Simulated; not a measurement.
# Cd2C, a composed functional: a self-consistent calculation at fixed positions

Program: an electronic-structure code (development build), plane waves with its own PAW datasets. The cell is a known structure type with other elements put in, at an estimated volume. It was generated, and needn't be a real material.

## Input

Lengths are in Å, energies in eV and positions fractional. Keys for the starting density, mixing and convergence are left out.

```yaml
crystal:
  lattice:
    - [0.0, 2.901014, 2.901014]
    - [2.901014, 0.0, 2.901014]
    - [2.901014, 2.901014, 0.0]
  atoms:
    - { symbol: Cd, position: [0.25, 0.25, 0.25] }
    - { symbol: Cd, position: [0.75, 0.75, 0.75] }
    - { symbol: C, position: [0.0, 0.0, 0.0] }
kpoints:
  mp_grid: { grid: [3, 3, 3], shift: [0, 0, 0] }
magnetization:
  spin_polarized: false
scf:
  occupations: { method: fermi_dirac }
hamiltonian:
  pseudopotentials: { kind: paw }
  xc: { preset: r2scan0, exx: 0.063 }
basis:
  ecutwfc: 500
```

## Result

The hybrid ran on the mesh above. Its free energy and density were then corrected to a 5×5×5 mesh, by adding the change that an r2SCAN run showed between the two meshes.

- Free energy: -16784.5098 eV per cell, -5594.8366 eV per atom (its zero depends on the PAW datasets)
- Valence electrons: 44
- k-points at the start of the run: 4
- Spin: not polarised

Electrons near each atom are the smooth valence density's integral over a sphere (radii in Å: Cd 1.40, C 1.06). The spheres may overlap, only waves up to 11 Å⁻¹ are summed, and the values aren't ionic charges.

| Atom | Electrons |
|---|---|
| Cd 1 | 18.82 |
| Cd 2 | 18.82 |
| C 3 | 3.48 |

Long-wave Fourier components of the smooth valence density, as its integral over the cell times exp(-iG·r), in electrons:

| h k l | d, Å | Re | Im |
|---|---|---|---|
| 1 1 1 | 3.350 | 2.70 | 0.00 |
| 0 0 1 | 3.350 | 2.70 | 0.00 |
| 0 1 0 | 3.350 | 2.70 | 0.00 |
| 1 0 0 | 3.350 | 2.70 | 0.00 |
| 0 1 1 | 2.901 | -24.0 | 0.00 |
| 1 0 1 | 2.901 | -24.0 | 0.00 |
| 1 1 0 | 2.901 | -24.0 | 0.00 |
| 1 1 2 | 2.051 | 20.3 | 0.00 |
| 1 2 1 | 2.051 | 20.3 | 0.00 |
| 1 -1 0 | 2.051 | 20.3 | 0.00 |
| 2 1 1 | 2.051 | 20.3 | 0.00 |
| 0 1 -1 | 2.051 | 20.3 | 0.00 |
| 1 0 -1 | 2.051 | 20.3 | 0.00 |
| 0 1 2 | 1.749 | 0.68 | 0.00 |

This state isn't known to be the ground state.
